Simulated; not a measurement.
# Li2InAg, a composed functional: a self-consistent calculation at fixed positions

Program: an electronic-structure code (development build), plane waves with its own PAW datasets. The cell is a known structure type with other elements put in, at an estimated volume. It was generated, and needn't be a real material.

## Input

Lengths are in Å, energies in eV and positions fractional. Keys for the starting density, mixing and convergence are left out.

```yaml
crystal:
  lattice:
    - [0.0, 3.273505, 3.273505]
    - [3.273505, 0.0, 3.273505]
    - [3.273505, 3.273505, 0.0]
  atoms:
    - { symbol: Li, position: [0.25, 0.25, 0.25] }
    - { symbol: Li, position: [0.75, 0.75, 0.75] }
    - { symbol: In, position: [0.5, 0.5, 0.5] }
    - { symbol: Ag, position: [0.0, 0.0, 0.0] }
kpoints:
  mp_grid: { grid: [5, 5, 5], shift: [0.0, 0.0, 0.0] }
magnetization:
  spin_polarized: false
scf:
  occupations: { method: fermi_dirac }
  lower_state_search: "off"
hamiltonian:
  pseudopotentials: { kind: paw }
  xc: { exchange: r2scan, correlation: pbe }
basis:
  ecutwfc: 500
```

## Result

- Free energy: -13626.1726 eV per cell, -3406.5432 eV per atom (its zero depends on the PAW datasets)
- Energy extrapolated to zero smearing: -13626.1534 eV per cell
- Valence electrons: 38
- k-points at the start of the run: 10
- Spin: not polarised

Electrons near each atom are the smooth valence density's integral over a sphere (radii in Å: Li 1.40, In 1.40, Ag 1.40). The spheres may overlap, only waves up to 11 Å⁻¹ are summed, and the values aren't ionic charges.

| Atom | Electrons |
|---|---|
| Li 1 | 2.78 |
| Li 2 | 2.78 |
| In 3 | 11.43 |
| Ag 4 | 18.01 |

Long-wave Fourier components of the smooth valence density, as the integral over the cell of the density times exp(-iG·r), in electrons:

| h k l | d, Å | Re | Im |
|---|---|---|---|
| 0 0 1 | 3.780 | 5.55 | 0.00 |
| 0 1 0 | 3.780 | 5.55 | 0.00 |
| 1 0 0 | 3.780 | 5.55 | 0.00 |
| 1 1 1 | 3.780 | 5.55 | 0.00 |
| 0 1 1 | 3.273 | 17.6 | 0.00 |
| 1 0 1 | 3.273 | 17.6 | 0.00 |
| 1 1 0 | 3.273 | 17.6 | 0.00 |
| 0 1 -1 | 2.315 | 18.9 | 0.00 |
| 1 0 -1 | 2.315 | 18.9 | 0.00 |
| 1 1 2 | 2.315 | 18.9 | 0.00 |
| 1 2 1 | 2.315 | 18.9 | 0.00 |
| 1 -1 0 | 2.315 | 18.9 | 0.00 |
| 2 1 1 | 2.315 | 18.9 | 0.00 |
| 1 1 -1 | 1.974 | 3.56 | 0.00 |

This state isn't known to be the ground state.
